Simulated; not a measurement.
# ScAg3, PBE0: a self-consistent calculation at fixed positions

Program: an electronic-structure code (development build), plane waves with its own PAW datasets. The cell is a known structure type with other elements put in, at an estimated volume. It was generated, and needn't be a real material.

## Input

Lengths are in Å, energies in eV and positions fractional. Keys for the starting density, mixing and convergence are left out.

```yaml
crystal:
  lattice:
    - [4.116151, 0.0, 0.0]
    - [0.0, 4.116151, 0.0]
    - [0.0, 0.0, 4.116151]
  atoms:
    - { symbol: Sc, position: [0.0, 0.0, 0.0] }
    - { symbol: Ag, position: [0.0, 0.5, 0.5] }
    - { symbol: Ag, position: [0.5, 0.0, 0.5] }
    - { symbol: Ag, position: [0.5, 0.5, 0.0] }
kpoints:
  mp_grid: { grid: [3, 3, 3], shift: [0, 0, 0] }
magnetization:
  spin_polarized: false
scf:
  occupations: { method: fermi_dirac }
hamiltonian:
  pseudopotentials: { kind: paw }
  xc: pbe0
basis:
  ecutwfc: 420
```

## Result

The hybrid ran on the mesh above. Its free energy and density were then corrected to a 5×5×5 mesh, by adding the change that a PBE run showed between the two meshes.

- Free energy: -24915.9569 eV per cell, -6228.9892 eV per atom (its zero depends on the PAW datasets)
- Valence electrons: 68
- k-points at the start of the run: 4
- Spin: not polarised

Electrons near each atom are the smooth valence density's integral over a sphere (radii in Å: Sc 1.40, Ag 1.40). The spheres may overlap, only waves up to 11 Å⁻¹ are summed, and the values aren't ionic charges.

| Atom | Electrons |
|---|---|
| Sc 1 | 9.42 |
| Ag 2 | 18.23 |
| Ag 3 | 18.23 |
| Ag 4 | 18.23 |

Long-wave Fourier components of the smooth valence density, as its integral over the cell times exp(-iG·r), in electrons:

| h k l | d, Å | Re | Im |
|---|---|---|---|
| 0 0 1 | 4.116 | -7.37 | 0.00 |
| 0 1 0 | 4.116 | -7.37 | 0.00 |
| 1 0 0 | 4.116 | -7.37 | 0.00 |
| 0 1 1 | 2.911 | -6.34 | 0.00 |
| 0 1 -1 | 2.911 | -6.34 | 0.00 |
| 1 0 1 | 2.911 | -6.34 | 0.00 |
| 1 0 -1 | 2.911 | -6.34 | 0.00 |
| 1 1 0 | 2.911 | -6.34 | 0.00 |
| 1 -1 0 | 2.911 | -6.34 | 0.00 |
| 1 1 1 | 2.377 | 35.7 | 0.00 |
| 1 1 -1 | 2.377 | 35.7 | 0.00 |
| 1 -1 1 | 2.377 | 35.7 | 0.00 |
| 1 -1 -1 | 2.377 | 35.7 | 0.00 |
| 0 0 2 | 2.058 | 30.3 | 0.00 |

This state isn't known to be the ground state.
